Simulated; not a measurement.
# Lu2In2Se2, a composed functional: a self-consistent calculation at fixed positions

Program: an electronic-structure code (development build), plane waves with its own PAW datasets. The cell is a known structure type with other elements put in, at an estimated volume. It was generated, and needn't be a real material.

## Input

Lengths are in Å, energies in eV and positions fractional. Keys for the starting density, mixing and convergence are left out.

```yaml
crystal:
  lattice:
    - [2.314942, 4.009596, 0.0]
    - [-2.314942, 4.009596, 0.0]
    - [0.0, 0.0, 7.759151]
  atoms:
    - { symbol: Lu, position: [0.0, 0.0, 0.0] }
    - { symbol: Lu, position: [0.0, 0.0, 0.5] }
    - { symbol: In, position: [0.3333, 0.3334, 0.295] }
    - { symbol: In, position: [0.3334, 0.3333, 0.705] }
    - { symbol: Se, position: [0.6667, 0.6666, 0.222] }
    - { symbol: Se, position: [0.6666, 0.6667, 0.778] }
kpoints:
  mp_grid: { grid: [3, 3, 1], shift: [0, 0, 0] }
magnetization:
  spin_polarized: false
scf:
  occupations: { method: fermi_dirac, width: 0.0832 }
hamiltonian:
  pseudopotentials: { kind: paw }
  xc: { exchange: pbe, correlation: pbe, exx: { coeff: 0.295 } }
basis:
  ecutwfc: 420
```

## Result

The hybrid ran on the mesh above. Its free energy and density were then corrected to a 5×5×3 mesh, by adding the change that a PBE run showed between the two meshes.

- Free energy: -51605.1727 eV per cell, -8600.8621 eV per atom (its zero depends on the PAW datasets)
- Valence electrons: 108
- k-points at the start of the run: 4
- Spin: not polarised

Electrons near each atom are the smooth valence density's integral over a sphere (radii in Å: Lu 1.40, In 1.40, Se 1.40). The spheres may overlap, only waves up to 11 Å⁻¹ are summed, and the values aren't ionic charges.

| Atom | Electrons |
|---|---|
| Lu 1 | 22.65 |
| Lu 2 | 22.73 |
| In 3 | 11.61 |
| In 4 | 11.61 |
| Se 5 | 15.03 |
| Se 6 | 15.03 |

Long-wave Fourier components of the smooth valence density, as its integral over the cell times exp(-iG·r), in electrons:

| h k l | d, Å | Re | Im |
|---|---|---|---|
| 0 0 1 | 7.759 | -1.33 | 0.00 |
| 0 1 0 | 4.010 | 17.3 | 5.73 |
| 1 0 0 | 4.010 | 17.3 | 5.73 |
| 1 1 0 | 4.010 | 17.3 | -5.74 |
| 0 0 2 | 3.880 | -0.15 | 0.00 |
| 0 1 1 | 3.562 | 0.28 | 7.79 |
| 0 1 -1 | 3.562 | 0.28 | 7.76 |
| 1 0 1 | 3.562 | 0.28 | 7.76 |
| 1 0 -1 | 3.562 | 0.28 | 7.79 |
| 1 1 1 | 3.562 | 0.27 | -7.79 |
| 1 1 -1 | 3.562 | 0.27 | -7.79 |
| 0 1 2 | 2.788 | 48.3 | -6.57 |
| 0 1 -2 | 2.788 | 48.3 | -6.57 |
| 1 0 2 | 2.788 | 48.3 | -6.57 |

This state isn't known to be the ground state.
